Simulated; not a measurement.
# Al2Ag2, PBE: a self-consistent calculation at fixed positions

Program: an electronic-structure code (development build), plane waves with its own PAW datasets. The cell matches entry 1546733 of the Crystallography Open Database, at 1.040 times its volume per atom.

## Input

Lengths are in Å, energies in eV and positions fractional. Keys for the starting density, mixing and convergence are left out.

```yaml
crystal:
  lattice:
    - [1.50726292, 0.87022317, 9.07902716]
    - [-1.50726292, 0.87022317, 9.07902716]
    - [0.0, -1.74044634, 9.07902716]
  atoms:
    - { symbol: Al, position: [0.37457, 0.37457, 0.37457] }
    - { symbol: Al, position: [0.62543, 0.62543, 0.62543] }
    - { symbol: Ag, position: [0.8782, 0.8782, 0.8782] }
    - { symbol: Ag, position: [0.1218, 0.1218, 0.1218] }
kpoints:
  mp_grid: { grid: [7, 7, 7], shift: [0.5, 0.5, 0.5] }
magnetization:
  spin_polarized: false
scf:
  occupations: { method: methfessel_paxton, width: 0.2703 }
  lower_state_search: "off"
hamiltonian:
  pseudopotentials: { kind: paw }
  xc: pbe
basis:
  ecutwfc: 420
```

## Result

- Free energy: -16256.3429 eV per cell, -4064.0857 eV per atom (its zero depends on the PAW datasets)
- Energy extrapolated to zero smearing: -16256.3450 eV per cell
- Valence electrons: 44
- k-points at the start of the run: 44
- Spin: not polarised

Electrons near each atom are the smooth valence density's integral over a sphere (radii in Å: Al 1.40, Ag 1.40). The spheres may overlap, only waves up to 11 Å⁻¹ are summed, and the values aren't ionic charges.

| Atom | Electrons |
|---|---|
| Al 1 | 2.02 |
| Al 2 | 2.02 |
| Ag 3 | 18.06 |
| Ag 4 | 18.06 |

Long-wave Fourier components of the smooth valence density, as its integral over the cell times exp(-iG·r), in electrons:

| h k l | d, Å | Re | Im |
|---|---|---|---|
| 1 1 1 | 9.079 | -20.4 | 0.00 |
| 2 2 2 | 4.540 | -3.69 | 0.00 |
| 3 3 3 | 3.026 | 20.3 | 0.00 |
| 0 1 0 | 2.599 | 15.9 | 0.00 |
| 1 0 0 | 2.599 | 15.9 | 0.00 |
| 0 0 1 | 2.599 | 15.9 | 0.00 |
| 1 0 1 | 2.564 | 0.91 | 0.00 |
| 0 1 1 | 2.564 | 0.91 | 0.00 |
| 1 1 0 | 2.564 | 0.91 | 0.00 |
| 2 1 1 | 2.438 | -21.1 | 0.00 |
| 1 2 1 | 2.438 | -21.1 | 0.00 |
| 1 1 2 | 2.438 | -21.1 | 0.00 |
| 2 1 2 | 2.354 | -15.8 | 0.00 |
| 1 2 2 | 2.354 | -15.8 | 0.00 |

This state isn't known to be the ground state.
